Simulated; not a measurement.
# Pd2LaAl3, PBE: a self-consistent calculation at fixed positions

Program: an electronic-structure code (development build), plane waves with its own PAW datasets. The cell matches entry 1522022 of the Crystallography Open Database, at 0.970 times its volume per atom.

## Input

Lengths are in Å, energies in eV and positions fractional. Keys for the starting density, mixing and convergence are left out.

```yaml
crystal:
  lattice:
    - [5.452668, 0.0, 0.0]
    - [-2.726334, 4.722153, 0.0]
    - [0.0, 0.0, 4.184098]
  atoms:
    - { symbol: Pd, position: [0.3333, 0.6667, 0.0] }
    - { symbol: Pd, position: [0.6666, 0.3333, 0.0] }
    - { symbol: La, position: [0.0, 0.0, 0.0] }
    - { symbol: Al, position: [0.5, 0.0, 0.5] }
    - { symbol: Al, position: [0.5, 0.5, 0.5] }
    - { symbol: Al, position: [0.0, 0.5, 0.5] }
kpoints:
  mp_grid: { grid: [4, 4, 4], shift: [0.0, 0.0, 0.5] }
magnetization:
  spin_polarized: false
scf:
  occupations: { method: fermi_dirac }
  lower_state_search: "off"
hamiltonian:
  pseudopotentials: { kind: paw }
  xc: pbe
basis:
  ecutwfc: 420
```

## Result

- Free energy: -21813.2703 eV per cell, -3635.5451 eV per atom (its zero depends on the PAW datasets)
- Energy extrapolated to zero smearing: -21813.2149 eV per cell
- Valence electrons: 56
- k-points at the start of the run: 14
- Spin: not polarised

Electrons near each atom are the smooth valence density's integral over a sphere (radii in Å: Pd 1.40, La 1.40, Al 1.40). The spheres may overlap, only waves up to 11 Å⁻¹ are summed, and the values aren't ionic charges.

| Atom | Electrons |
|---|---|
| Pd 1 | 17.50 |
| Pd 2 | 17.50 |
| La 3 | 8.25 |
| Al 4 | 2.32 |
| Al 5 | 2.32 |
| Al 6 | 2.32 |

Long-wave Fourier components of the smooth valence density, as its integral over the cell times exp(-iG·r), in electrons:

| h k l | d, Å | Re | Im |
|---|---|---|---|
| 0 1 0 | 4.722 | -9.50 | 0.00 |
| 1 0 0 | 4.722 | -9.51 | 0.00 |
| 1 -1 0 | 4.722 | -9.51 | 0.00 |
| 0 0 1 | 4.184 | 30.9 | 0.00 |
| 0 1 1 | 3.132 | -7.16 | 0.00 |
| 0 1 -1 | 3.132 | -7.16 | 0.00 |
| 1 0 1 | 3.132 | -7.17 | 0.00 |
| 1 0 -1 | 3.132 | -7.17 | 0.00 |
| 1 -1 1 | 3.132 | -7.17 | 0.00 |
| 1 -1 -1 | 3.132 | -7.17 | 0.00 |
| 1 1 0 | 2.726 | 24.4 | 0.01 |
| 1 -2 0 | 2.726 | 24.4 | 0.01 |
| 2 -1 0 | 2.726 | 24.4 | 0.01 |
| 0 2 0 | 2.361 | -6.73 | 0.00 |

This state isn't known to be the ground state.
